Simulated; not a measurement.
# Nd3H6Sb3Ni3Tb3, PBE: a self-consistent calculation at fixed positions

Program: an electronic-structure code (development build), plane waves with its own PAW datasets. The cell is a stack of two films. It was generated, and needn't be a real material.

## Input

Lengths are in Å, energies in eV and positions fractional. Keys for the starting density, mixing and convergence are left out.

```yaml
crystal:
  lattice:
    - [4.036331, -0.078324, 0.138843]
    - [-2.085997, 3.56759, -0.13781]
    - [0.708619, -0.403031, 21.456229]
  atoms:
    - { symbol: Nd, position: [0.03905, 0.810264, 0.061387] }
    - { symbol: Nd, position: [0.377229, 0.483577, 0.195857] }
    - { symbol: Nd, position: [0.650267, 0.151834, 0.318208] }
    - { symbol: H, position: [0.352051, 0.464772, 0.091965] }
    - { symbol: H, position: [0.690804, 0.139459, 0.220185] }
    - { symbol: H, position: [0.015751, 0.80261, 0.352611] }
    - { symbol: H, position: [0.686065, 0.129812, 0.030345] }
    - { symbol: H, position: [0.984487, 0.777935, 0.159236] }
    - { symbol: H, position: [0.372598, 0.505888, 0.287131] }
    - { symbol: Sb, position: [0.085182, 0.651705, 0.407348] }
    - { symbol: Sb, position: [0.743311, 0.967249, 0.605607] }
    - { symbol: Sb, position: [0.418025, 0.339058, 0.800428] }
    - { symbol: Ni, position: [0.110913, 0.689103, 0.55424] }
    - { symbol: Ni, position: [0.74836, 0.947224, 0.754346] }
    - { symbol: Ni, position: [0.384713, 0.316627, 0.951411] }
    - { symbol: Tb, position: [0.404507, 0.325633, 0.500812] }
    - { symbol: Tb, position: [0.053037, 0.668117, 0.706362] }
    - { symbol: Tb, position: [0.736327, 0.965337, 0.902523] }
kpoints:
  mp_grid: { grid: [5, 5, 1], shift: [0.0, 0.5, 0.5] }
magnetization:
  spin_polarized: false
scf:
  occupations: { method: fermi_dirac }
  lower_state_search: "off"
hamiltonian:
  pseudopotentials: { kind: paw }
  xc: pbe
basis:
  ecutwfc: 420
```

## Result

- Free energy: -88876.4336 eV per cell, -4937.5796 eV per atom (its zero depends on the PAW datasets)
- Energy extrapolated to zero smearing: -88874.4036 eV per cell
- Valence electrons: 204
- k-points at the start of the run: 13
- Spin: not polarised

Electrons near each atom are the smooth valence density's integral over a sphere (radii in Å: Nd 1.40, H 0.66, Sb 1.40, Ni 1.38, Tb 1.40). The spheres may overlap, only waves up to 11 Å⁻¹ are summed, and the values aren't ionic charges.

| Atom | Electrons |
|---|---|
| Nd 1 | 11.49 |
| Nd 2 | 11.59 |
| Nd 3 | 11.75 |
| H 4 | 0.67 |
| H 5 | 0.69 |
| H 6 | 0.83 |
| H 7 | 0.62 |
| H 8 | 0.69 |
| H 9 | 0.71 |
| Sb 10 | 13.69 |
| Sb 11 | 13.30 |
| Sb 12 | 13.39 |
| Ni 13 | 17.93 |
| Ni 14 | 18.16 |
| Ni 15 | 17.58 |
| Tb 16 | 17.10 |
| Tb 17 | 17.20 |
| Tb 18 | 17.06 |

Long-wave Fourier components of the smooth valence density, as its integral over the cell times exp(-iG·r), in electrons:

| h k l | d, Å | Re | Im |
|---|---|---|---|
| 0 0 1 | 21.408 | -13.9 | 38.3 |
| 0 0 2 | 10.704 | 6.38 | 6.50 |
| 0 0 3 | 7.136 | -5.32 | 5.70 |
| 0 0 4 | 5.352 | 21.3 | 0.79 |
| 0 0 5 | 4.282 | -6.86 | 43.5 |
| 0 0 6 | 3.568 | -30.1 | -12.3 |
| 1 -1 0 | 3.554 | 9.09 | -2.87 |
| 1 -1 1 | 3.550 | 21.6 | 20.8 |
| 0 1 0 | 3.525 | 0.92 | 9.47 |
| 0 1 -1 | 3.498 | 21.4 | -35.3 |
| 1 -1 -1 | 3.463 | 43.4 | -1.67 |
| 0 1 1 | 3.458 | 1.83 | 0.31 |
| 1 -1 2 | 3.453 | 2.98 | -15.4 |
| 1 0 0 | 3.443 | -2.69 | -3.81 |

This state isn't known to be the ground state.
